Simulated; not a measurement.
# Zr10Si6, PBE: a self-consistent calculation at fixed positions

Program: an electronic-structure code (development build), plane waves with its own PAW datasets. The cell is strained, with displaced atoms. It was generated, and needn't be a real material.

## Input

Lengths are in Å, energies in eV and positions fractional. Keys for the starting density, mixing and convergence are left out.

```yaml
crystal:
  lattice:
    - [8.051295, -0.042209, 0.11436]
    - [-4.062201, 6.732968, 0.04808]
    - [0.0806, 0.085663, 5.43201]
  atoms:
    - { symbol: Zr, position: [0.251181, 0.000773, 0.250855] }
    - { symbol: Zr, position: [0.262057, 0.254751, 0.74974] }
    - { symbol: Zr, position: [0.005805, 0.253338, 0.241287] }
    - { symbol: Zr, position: [0.745673, 0.99027, 0.750205] }
    - { symbol: Zr, position: [0.753981, 0.752398, 0.247966] }
    - { symbol: Zr, position: [0.990052, 0.752212, 0.742242] }
    - { symbol: Zr, position: [0.321951, 0.652618, 0.997131] }
    - { symbol: Zr, position: [0.659086, 0.331012, 0.500955] }
    - { symbol: Zr, position: [0.663421, 0.338539, 0.005459] }
    - { symbol: Zr, position: [0.321645, 0.662012, 0.495645] }
    - { symbol: Si, position: [0.61054, 0.010219, 0.239456] }
    - { symbol: Si, position: [0.611012, 0.610812, 0.769014] }
    - { symbol: Si, position: [0.00705, 0.610427, 0.257597] }
    - { symbol: Si, position: [0.397562, 0.00019, 0.738905] }
    - { symbol: Si, position: [0.386262, 0.388059, 0.255194] }
    - { symbol: Si, position: [0.011153, 0.399255, 0.742594] }
kpoints:
  mp_grid: { grid: [3, 3, 4], shift: [0.5, 0.0, 0.0] }
magnetization:
  spin_polarized: false
scf:
  occupations: { method: fermi_dirac, width: 0.0136 }
  lower_state_search: "off"
hamiltonian:
  pseudopotentials: { kind: paw }
  xc: pbe
basis:
  ecutwfc: 420
```

## Result

- Free energy: -45665.1849 eV per cell, -2854.0741 eV per atom (its zero depends on the PAW datasets)
- Energy extrapolated to zero smearing: -45665.1813 eV per cell
- Valence electrons: 144
- k-points at the start of the run: 19
- Spin: not polarised

Electrons near each atom are the smooth valence density's integral over a sphere (radii in Å: Zr 1.40, Si 1.40). The spheres may overlap, only waves up to 11 Å⁻¹ are summed, and the values aren't ionic charges.

| Atom | Electrons |
|---|---|
| Zr 1 | 10.10 |
| Zr 2 | 10.08 |
| Zr 3 | 10.08 |
| Zr 4 | 10.06 |
| Zr 5 | 10.03 |
| Zr 6 | 10.06 |
| Zr 7 | 10.42 |
| Zr 8 | 10.40 |
| Zr 9 | 10.40 |
| Zr 10 | 10.42 |
| Si 11 | 3.59 |
| Si 12 | 3.71 |
| Si 13 | 3.66 |
| Si 14 | 3.62 |
| Si 15 | 3.69 |
| Si 16 | 3.63 |

Long-wave Fourier components of the smooth valence density, as its integral over the cell times exp(-iG·r), in electrons:

| h k l | d, Å | Re | Im |
|---|---|---|---|
| 1 -1 0 | 6.937 | -2.02 | -1.01 |
| 1 0 0 | 6.868 | -3.77 | -1.07 |
| 0 1 0 | 6.709 | -5.03 | -0.04 |
| 0 0 1 | 5.428 | 0.09 | -0.37 |
| 1 0 1 | 4.347 | -0.93 | -0.28 |
| 1 -1 1 | 4.293 | 1.01 | 2.35 |
| 0 1 1 | 4.287 | -1.72 | -0.63 |
| 1 -1 -1 | 4.257 | 1.04 | 0.23 |
| 1 0 -1 | 4.176 | 0.68 | 1.61 |
| 0 1 -1 | 4.156 | 0.14 | -0.56 |
| 2 -1 0 | 4.024 | 11.6 | 3.10 |
| 1 -2 0 | 3.929 | 11.3 | -0.82 |
| 1 1 0 | 3.891 | 8.50 | 4.03 |
| 2 -2 0 | 3.468 | -23.8 | -1.94 |

This state isn't known to be the ground state.
